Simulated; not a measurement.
# Ga4Ni2Y2, r2SCAN: a self-consistent calculation at fixed positions

Program: an electronic-structure code (development build), plane waves with its own PAW datasets. The cell is strained, with displaced atoms. It was generated, and needn't be a real material.

## Input

Lengths are in Å, energies in eV and positions fractional. Keys for the starting density, mixing and convergence are left out.

```yaml
crystal:
  lattice:
    - [4.234633, -0.002566, -0.013464]
    - [2.120438, -5.263334, -0.059816]
    - [0.021577, -0.069933, -6.786345]
  atoms:
    - { symbol: Ga, position: [0.391504, 0.272018, 0.945696] }
    - { symbol: Ga, position: [0.630912, 0.700888, 0.444469] }
    - { symbol: Ga, position: [0.640785, 0.702169, 0.085097] }
    - { symbol: Ga, position: [0.371652, 0.272956, 0.554722] }
    - { symbol: Ni, position: [0.783108, 0.423513, 0.734292] }
    - { symbol: Ni, position: [0.20062, 0.564666, 0.243096] }
    - { symbol: "Y", position: [0.100308, 0.830558, 0.748862] }
    - { symbol: "Y", position: [0.935692, 0.154695, 0.243119] }
kpoints:
  mp_grid: { grid: [5, 4, 3], shift: [0.0, 0.0, 0.5] }
magnetization:
  spin_polarized: false
scf:
  occupations: { method: fermi_dirac }
  lower_state_search: "off"
hamiltonian:
  pseudopotentials: { kind: paw }
  xc: r2scan
basis:
  ecutwfc: 500
```

## Result

- Free energy: -34575.9807 eV per cell, -4321.9976 eV per atom (its zero depends on the PAW datasets)
- Energy extrapolated to zero smearing: -34575.9363 eV per cell
- Valence electrons: 110
- k-points at the start of the run: 31
- Spin: not polarised

Electrons near each atom are the smooth valence density's integral over a sphere (radii in Å: Ga 1.40, Ni 1.38, Y 1.40). The spheres may overlap, only waves up to 11 Å⁻¹ are summed, and the values aren't ionic charges.

| Atom | Electrons |
|---|---|
| Ga 1 | 12.08 |
| Ga 2 | 12.20 |
| Ga 3 | 12.16 |
| Ga 4 | 12.10 |
| Ni 5 | 17.64 |
| Ni 6 | 17.73 |
| Y 7 | 8.76 |
| Y 8 | 8.80 |

Long-wave Fourier components of the smooth valence density, as its integral over the cell times exp(-iG·r), in electrons:

| h k l | d, Å | Re | Im |
|---|---|---|---|
| 0 0 1 | 6.785 | -1.54 | -2.22 |
| 0 1 0 | 5.261 | -30.9 | -1.53 |
| 0 1 1 | 4.199 | 18.0 | 1.55 |
| 0 1 -1 | 4.117 | -15.5 | -1.79 |
| 1 1 0 | 3.930 | -5.11 | -0.96 |
| 1 0 0 | 3.927 | -9.33 | 0.66 |
| 1 1 1 | 3.421 | 10.8 | 7.04 |
| 1 0 -1 | 3.401 | 11.6 | 0.27 |
| 1 0 1 | 3.396 | -11.1 | -2.78 |
| 0 0 2 | 3.393 | -13.3 | -7.04 |
| 1 1 -1 | 3.381 | -9.59 | -0.10 |
| 0 1 2 | 2.878 | 14.4 | 1.24 |
| 0 1 -2 | 2.825 | 12.5 | -6.21 |
| 1 2 0 | 2.703 | 17.4 | 1.56 |

This state isn't known to be the ground state.
